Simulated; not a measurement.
# BiRb2NaTe6, PBE: a self-consistent calculation at fixed positions

Program: an electronic-structure code (development build), plane waves with its own PAW datasets. The cell is a known structure type with other elements put in, then strained and with its atoms displaced. It was generated, and needn't be a real material.

## Input

Lengths are in Å, energies in eV and positions fractional. Keys for the starting density, mixing and convergence are left out.

```yaml
crystal:
  lattice:
    - [0.001204, 5.325868, 5.298897]
    - [5.269782, 0.045572, 5.254529]
    - [5.305947, 5.317665, 0.009406]
  atoms:
    - { symbol: Bi, position: [0.972069, 0.998689, 0.988973] }
    - { symbol: Rb, position: [0.262544, 0.245394, 0.227163] }
    - { symbol: Rb, position: [0.708241, 0.760559, 0.761019] }
    - { symbol: Na, position: [0.507118, 0.490122, 0.50089] }
    - { symbol: Te, position: [0.759257, 0.187382, 0.272904] }
    - { symbol: Te, position: [0.255343, 0.738941, 0.274809] }
    - { symbol: Te, position: [0.238163, 0.786079, 0.782177] }
    - { symbol: Te, position: [0.763111, 0.260095, 0.764752] }
    - { symbol: Te, position: [0.216991, 0.222964, 0.781112] }
    - { symbol: Te, position: [0.807223, 0.725903, 0.270666] }
kpoints:
  mp_grid: { grid: [3, 3, 3], shift: [0.5, 0.0, 0.5] }
magnetization:
  spin_polarized: false
scf:
  occupations: { method: fermi_dirac }
  lower_state_search: "off"
hamiltonian:
  pseudopotentials: { kind: paw }
  xc: pbe
basis:
  ecutwfc: 420
```

## Result

- Free energy: -62287.5155 eV per cell, -6228.7516 eV per atom (its zero depends on the PAW datasets)
- Energy extrapolated to zero smearing: -62287.4020 eV per cell
- Valence electrons: 138
- k-points at the start of the run: 14
- Spin: not polarised

Electrons near each atom are the smooth valence density's integral over a sphere (radii in Å: Bi 1.40, Rb 1.40, Na 1.40, Te 1.40). The spheres may overlap, only waves up to 11 Å⁻¹ are summed, and the values aren't ionic charges.

| Atom | Electrons |
|---|---|
| Bi 1 | 14.05 |
| Rb 2 | 7.48 |
| Rb 3 | 7.50 |
| Na 4 | 8.63 |
| Te 5 | 14.25 |
| Te 6 | 14.12 |
| Te 7 | 14.52 |
| Te 8 | 14.50 |
| Te 9 | 14.28 |
| Te 10 | 14.39 |

Long-wave Fourier components of the smooth valence density, as its integral over the cell times exp(-iG·r), in electrons:

| h k l | d, Å | Re | Im |
|---|---|---|---|
| 1 1 1 | 6.125 | 20.3 | 1.58 |
| 1 0 0 | 6.124 | 11.9 | 1.69 |
| 0 0 1 | 6.111 | 6.61 | 0.77 |
| 0 1 0 | 6.055 | 11.8 | 0.32 |
| 1 0 1 | 5.299 | 30.8 | -4.85 |
| 0 1 1 | 5.287 | 34.1 | 0.10 |
| 1 1 0 | 5.272 | 32.7 | 0.06 |
| 2 1 1 | 3.756 | 7.36 | 12.5 |
| 1 1 2 | 3.756 | 5.90 | 11.6 |
| 1 0 -1 | 3.746 | 6.12 | -3.07 |
| 1 -1 0 | 3.729 | 4.67 | -0.12 |
| 1 2 1 | 3.721 | 8.67 | -1.67 |
| 0 1 -1 | 3.718 | 4.66 | -5.19 |
| 2 1 2 | 3.206 | 12.6 | 0.26 |

This state isn't known to be the ground state.
